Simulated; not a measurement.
# Li2TlMg, PBE: a self-consistent calculation at fixed positions

Program: an electronic-structure code (development build), plane waves with its own PAW datasets. The cell is strained, with displaced atoms. It was generated, and needn't be a real material.

## Input

Lengths are in Å, energies in eV and positions fractional. Keys for the starting density, mixing and convergence are left out.

```yaml
crystal:
  lattice:
    - [0.00427, 3.474589, 3.45594]
    - [3.465148, -0.026383, 3.486592]
    - [3.39704, 3.437134, 0.041725]
  atoms:
    - { symbol: Li, position: [0.221091, 0.275717, 0.248096] }
    - { symbol: Li, position: [0.730346, 0.80552, 0.711717] }
    - { symbol: Tl, position: [0.492136, 0.494468, 0.501919] }
    - { symbol: Mg, position: [0.926683, 0.089379, 0.981197] }
kpoints:
  mp_grid: { grid: [5, 5, 5], shift: [0.0, 0.0, 0.5] }
magnetization:
  spin_polarized: false
scf:
  occupations: { method: methfessel_paxton, width: 0.069 }
  lower_state_search: "off"
hamiltonian:
  pseudopotentials: { kind: paw }
  xc: pbe
basis:
  ecutwfc: 420
```

## Result

- Free energy: -13777.9890 eV per cell, -3444.4973 eV per atom (its zero depends on the PAW datasets)
- Energy extrapolated to zero smearing: -13777.9890 eV per cell
- Valence electrons: 29
- k-points at the start of the run: 63
- Spin: not polarised

Electrons near each atom are the smooth valence density's integral over a sphere (radii in Å: Li 1.40, Tl 1.40, Mg 1.40). The spheres may overlap, only waves up to 11 Å⁻¹ are summed, and the values aren't ionic charges.

| Atom | Electrons |
|---|---|
| Li 1 | 2.66 |
| Li 2 | 2.66 |
| Tl 3 | 11.33 |
| Mg 4 | 8.82 |

Long-wave Fourier components of the smooth valence density, as its integral over the cell times exp(-iG·r), in electrons:

| h k l | d, Å | Re | Im |
|---|---|---|---|
| 0 1 0 | 4.031 | -1.85 | -4.65 |
| 1 1 1 | 3.990 | -1.01 | -0.50 |
| 1 0 0 | 3.983 | -1.68 | 3.10 |
| 0 0 1 | 3.926 | -1.50 | 0.97 |
| 1 0 1 | 3.469 | 10.4 | 3.32 |
| 1 1 0 | 3.450 | 11.4 | 0.32 |
| 0 1 1 | 3.428 | 10.7 | -2.53 |
| 1 -1 0 | 2.461 | 11.6 | 6.87 |
| 1 2 1 | 2.458 | 13.9 | -3.52 |
| 2 1 1 | 2.450 | 14.2 | 4.17 |
| 0 1 -1 | 2.442 | 13.2 | -4.97 |
| 1 1 2 | 2.416 | 14.7 | 1.65 |
| 1 0 -1 | 2.406 | 14.3 | 2.54 |
| 1 -1 1 | 2.101 | -2.11 | 5.12 |

This state isn't known to be the ground state.
